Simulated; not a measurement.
# TiSiCu2S4, PBE with spin-orbit coupling: a self-consistent calculation at fixed positions

Program: an electronic-structure code (development build), plane waves with its own PAW datasets. The cell is a known structure type with other elements put in, at an estimated volume. It was generated, and needn't be a real material.

## Input

Lengths are in Å, energies in eV and positions fractional. Keys for the starting density, mixing and convergence are left out.

```yaml
crystal:
  lattice:
    - [0.0, 5.344896, 0.0]
    - [5.344896, 0.0, 0.0]
    - [2.672448, 2.672448, -5.236869]
  atoms:
    - { symbol: Ti, position: [0.0, 0.0, 0.0], spin: 1, spin_axis: [0.4138, 0.4138, -0.81088] }
    - { symbol: Si, position: [0.5, 0.5, 0.0] }
    - { symbol: Cu, position: [0.75, 0.25, 0.5], spin: 1, spin_axis: [0.4138, 0.4138, -0.81088] }
    - { symbol: Cu, position: [0.25, 0.75, 0.5], spin: 1, spin_axis: [0.4138, 0.4138, -0.81088] }
    - { symbol: S, position: [0.3931, 0.3931, 0.7534] }
    - { symbol: S, position: [0.6069, 0.1465, 0.2466] }
    - { symbol: S, position: [0.8535, 0.8535, 0.7534] }
    - { symbol: S, position: [0.1465, 0.6069, 0.2466] }
kpoints:
  mp_grid: { grid: [4, 4, 4], shift: [0.0, 0.0, 0.5] }
magnetization:
  noncollinear: true
  spin_orbit: true
scf:
  occupations: { method: fermi_dirac, width: 0.0385 }
hamiltonian:
  pseudopotentials: { kind: paw_fr }
  xc: pbe
basis:
  ecutwfc: 420
```

## Result

- Free energy: -19999.2611 eV per cell, -2499.9076 eV per atom (its zero depends on the PAW datasets)
- Energy extrapolated to zero smearing: -19999.2532 eV per cell
- Valence electrons: 78
- k-points at the start of the run: 32
- Spin: spinor wavefunctions
- Total spin moment of the cell: about (0.8, 0.8, -1.6) μB

Electrons near each atom are the smooth valence density's integral over a sphere (radii in Å: Ti 1.40, Si 1.40, Cu 1.40, S 1.32). The spheres may overlap, only waves up to 11 Å⁻¹ are summed, and the values aren't ionic charges. The spin moments are the program's own, under a smooth weight round each atom that overlaps its neighbours', so an atom can show some of a neighbour's spin and they needn't add up to the total.

| Atom | Electrons | Spin moment (x, y, z), μB |
|---|---|---|
| Ti 1 | 11.01 | 0.51, 0.51, -1.00 |
| Si 2 | 3.95 | 0.03, 0.03, -0.05 |
| Cu 3 | 18.74 | 0.01, 0.01, -0.02 |
| Cu 4 | 18.74 | 0.01, 0.01, -0.02 |
| S 5 | 5.56 | 0.01, 0.01, -0.02 |
| S 6 | 5.56 | 0.01, 0.01, -0.02 |
| S 7 | 5.56 | 0.01, 0.01, -0.02 |
| S 8 | 5.56 | 0.01, 0.01, -0.02 |

Long-wave Fourier components of the smooth valence density, as its integral over the cell times exp(-iG·r), in electrons:

| h k l | d, Å | Re | Im |
|---|---|---|---|
| 0 0 1 | 5.237 | -21.6 | 0.00 |
| 0 1 0 | 4.761 | 5.70 | 0.00 |
| 0 1 1 | 4.761 | 5.70 | 0.00 |
| 1 0 0 | 4.761 | 5.70 | 0.00 |
| 1 0 1 | 4.761 | 5.70 | 0.00 |
| 1 1 1 | 3.779 | -21.4 | 0.00 |
| 1 -1 0 | 3.779 | -21.4 | 0.00 |
| 1 1 0 | 3.065 | 37.9 | 10.8 |
| 1 1 2 | 3.065 | 37.9 | -10.8 |
| 1 -1 1 | 3.065 | 37.9 | 10.8 |
| 1 -1 -1 | 3.065 | 37.9 | -10.8 |
| 0 1 2 | 2.923 | 7.21 | 0.00 |
| 0 1 -1 | 2.923 | 7.21 | 0.00 |
| 1 0 2 | 2.923 | 7.21 | 0.00 |

This state isn't known to be the ground state.
